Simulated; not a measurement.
# Cu2Si2Ca, r2SCAN: a self-consistent calculation at fixed positions

Program: an electronic-structure code (development build), plane waves with its own PAW datasets. The cell is a known structure type with other elements put in, at an estimated volume. It was generated, and needn't be a real material.

## Input

Lengths are in Å, energies in eV and positions fractional. Keys for the starting density, mixing and convergence are left out.

```yaml
crystal:
  lattice:
    - [0.0, 4.165427, 0.0]
    - [4.165427, 0.0, 0.0]
    - [2.082714, 2.082714, -4.958842]
  atoms:
    - { symbol: Cu, position: [0.75, 0.25, 0.5] }
    - { symbol: Cu, position: [0.25, 0.75, 0.5] }
    - { symbol: Si, position: [0.379, 0.379, 0.242] }
    - { symbol: Si, position: [0.621, 0.621, 0.758] }
    - { symbol: Ca, position: [0.0, 0.0, 0.0] }
kpoints:
  mp_grid: { grid: [5, 5, 4], shift: [0.5, 0.5, 0.0] }
magnetization:
  spin_polarized: false
scf:
  occupations: { method: fermi_dirac }
  lower_state_search: "off"
hamiltonian:
  pseudopotentials: { kind: paw }
  xc: r2scan
basis:
  ecutwfc: 500
```

## Result

- Free energy: -16364.3805 eV per cell, -3272.8761 eV per atom (its zero depends on the PAW datasets)
- Energy extrapolated to zero smearing: -16364.3581 eV per cell
- Valence electrons: 56
- k-points at the start of the run: 33
- Spin: not polarised

Electrons near each atom are the smooth valence density's integral over a sphere (radii in Å: Cu 1.40, Si 1.40, Ca 1.40). The spheres may overlap, only waves up to 11 Å⁻¹ are summed, and the values aren't ionic charges.

| Atom | Electrons |
|---|---|
| Cu 1 | 18.73 |
| Cu 2 | 18.73 |
| Si 3 | 3.53 |
| Si 4 | 3.53 |
| Ca 5 | 8.46 |

Long-wave Fourier components of the smooth valence density, as its integral over the cell times exp(-iG·r), in electrons:

| h k l | d, Å | Re | Im |
|---|---|---|---|
| 0 0 1 | 4.959 | -26.2 | 0.00 |
| 0 1 0 | 3.840 | 4.00 | 0.00 |
| 0 1 1 | 3.840 | 4.01 | 0.00 |
| 1 0 0 | 3.840 | 4.00 | 0.00 |
| 1 0 1 | 3.840 | 4.01 | 0.00 |
| 1 1 1 | 2.945 | -21.4 | 0.00 |
| 1 -1 0 | 2.945 | -21.4 | 0.00 |
| 0 1 2 | 2.590 | 5.66 | 0.00 |
| 0 1 -1 | 2.590 | 5.66 | 0.00 |
| 1 0 2 | 2.590 | 5.66 | 0.00 |
| 1 0 -1 | 2.590 | 5.66 | 0.00 |
| 1 1 2 | 2.532 | 31.5 | 0.00 |
| 1 -1 1 | 2.532 | 31.5 | 0.00 |
| 1 -1 -1 | 2.532 | 31.5 | 0.00 |

This state isn't known to be the ground state.
